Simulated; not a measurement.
# Cs2VNaF6, a composed functional: a self-consistent calculation at fixed positions

Program: an electronic-structure code (development build), plane waves with its own PAW datasets. The cell is a known structure type with other elements put in, at an estimated volume. It was generated, and needn't be a real material.

## Input

Lengths are in Å, energies in eV and positions fractional. Keys for the starting density, mixing and convergence are left out.

```yaml
crystal:
  lattice:
    - [0.0, 4.350463, 4.350463]
    - [4.350463, 0.0, 4.350463]
    - [4.350463, 4.350463, 0.0]
  atoms:
    - { symbol: Cs, position: [0.25, 0.25, 0.25] }
    - { symbol: Cs, position: [0.75, 0.75, 0.75] }
    - { symbol: V, position: [0.0, 0.0, 0.0] }
    - { symbol: Na, position: [0.5, 0.5, 0.5] }
    - { symbol: F, position: [0.771, 0.229, 0.229] }
    - { symbol: F, position: [0.229, 0.771, 0.229] }
    - { symbol: F, position: [0.229, 0.771, 0.771] }
    - { symbol: F, position: [0.771, 0.229, 0.771] }
    - { symbol: F, position: [0.229, 0.229, 0.771] }
    - { symbol: F, position: [0.771, 0.771, 0.229] }
kpoints:
  mp_grid: { grid: [2, 2, 2], shift: [0, 0, 0] }
magnetization:
  spin_polarized: false
scf:
  occupations: { method: fermi_dirac }
hamiltonian:
  pseudopotentials: { kind: paw }
  xc: { preset: r2scan0, exx: 0.101 }
basis:
  ecutwfc: 500
```

## Result

The hybrid ran on the mesh above. Its free energy and density were then corrected to a 4×4×4 mesh, by adding the change that an r2SCAN run showed between the two meshes.

- Free energy: -20646.7603 eV per cell, -2064.6760 eV per atom (its zero depends on the PAW datasets)
- Valence electrons: 82
- k-points at the start of the run: 3
- Spin: not polarised

Electrons near each atom are the smooth valence density's integral over a sphere (radii in Å: Cs 1.40, V 1.40, Na 1.40, F 0.96). The spheres may overlap, only waves up to 11 Å⁻¹ are summed, and the values aren't ionic charges.

| Atom | Electrons |
|---|---|
| Cs 1 | 6.71 |
| Cs 2 | 6.71 |
| V 3 | 12.51 |
| Na 4 | 8.31 |
| F 5 | 6.75 |
| F 6 | 6.75 |
| F 7 | 6.75 |
| F 8 | 6.75 |
| F 9 | 6.75 |
| F 10 | 6.75 |

Long-wave Fourier components of the smooth valence density, as the integral over the cell of the density times exp(-iG·r), in electrons:

| h k l | d, Å | Re | Im |
|---|---|---|---|
| 0 0 1 | 5.024 | 7.91 | 0.00 |
| 0 1 0 | 5.024 | 7.91 | 0.00 |
| 1 0 0 | 5.024 | 7.91 | 0.00 |
| 1 1 1 | 5.024 | 7.91 | 0.00 |
| 0 1 1 | 4.351 | 20.3 | 0.00 |
| 1 0 1 | 4.351 | 20.3 | 0.00 |
| 1 1 0 | 4.351 | 20.3 | 0.00 |
| 0 1 -1 | 3.076 | 10.8 | 0.00 |
| 1 0 -1 | 3.076 | 10.8 | 0.00 |
| 1 1 2 | 3.076 | 10.8 | 0.00 |
| 1 2 1 | 3.076 | 10.8 | 0.00 |
| 1 -1 0 | 3.076 | 10.8 | 0.00 |
| 2 1 1 | 3.076 | 10.8 | 0.00 |
| 0 1 2 | 2.623 | -0.14 | 0.00 |

This state isn't known to be the ground state.
